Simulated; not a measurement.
# ScGa, PBE: a self-consistent calculation at fixed positions

Program: an electronic-structure code (development build), plane waves with its own PAW datasets. The cell is a known structure type with other elements put in, at an estimated volume. It was generated, and needn't be a real material.

## Input

Lengths are in Å, energies in eV and positions fractional. Keys for the starting density, mixing and convergence are left out.

```yaml
crystal:
  lattice:
    - [3.438849, 0.0, 0.0]
    - [0.0, 3.438849, 0.0]
    - [0.0, 0.0, 3.438849]
  atoms:
    - { symbol: Sc, position: [0.5, 0.5, 0.5] }
    - { symbol: Ga, position: [0.0, 0.0, 0.0] }
kpoints:
  mp_grid: { grid: [5, 5, 5], shift: [0.0, 0.0, 0.0] }
magnetization:
  spin_polarized: false
scf:
  occupations: { method: fermi_dirac }
  lower_state_search: "off"
hamiltonian:
  pseudopotentials: { kind: paw }
  xc: pbe
basis:
  ecutwfc: 420
```

## Result

- Free energy: -5919.9770 eV per cell, -2959.9885 eV per atom (its zero depends on the PAW datasets)
- Energy extrapolated to zero smearing: -5919.9593 eV per cell
- Valence electrons: 24
- k-points at the start of the run: 10
- Spin: not polarised

Electrons near each atom are the smooth valence density's integral over a sphere (radii in Å: Sc 1.40, Ga 1.40). The spheres may overlap, only waves up to 11 Å⁻¹ are summed, and the values aren't ionic charges.

| Atom | Electrons |
|---|---|
| Sc 1 | 9.45 |
| Ga 2 | 12.04 |

Long-wave Fourier components of the smooth valence density, as the integral over the cell of the density times exp(-iG·r), in electrons:

| h k l | d, Å | Re | Im |
|---|---|---|---|
| 0 0 1 | 3.439 | 2.77 | 0.00 |
| 0 1 0 | 3.439 | 2.77 | 0.00 |
| 1 0 0 | 3.439 | 2.77 | 0.00 |
| 0 1 1 | 2.432 | 13.1 | 0.00 |
| 0 1 -1 | 2.432 | 13.1 | 0.00 |
| 1 0 1 | 2.432 | 13.1 | 0.00 |
| 1 0 -1 | 2.432 | 13.1 | 0.00 |
| 1 1 0 | 2.432 | 13.1 | 0.00 |
| 1 -1 0 | 2.432 | 13.1 | 0.00 |
| 1 1 1 | 1.985 | 2.73 | 0.00 |
| 1 1 -1 | 1.985 | 2.73 | 0.00 |
| 1 -1 1 | 1.985 | 2.73 | 0.00 |
| 1 -1 -1 | 1.985 | 2.73 | 0.00 |
| 0 0 2 | 1.719 | 9.36 | 0.00 |

This state isn't known to be the ground state.
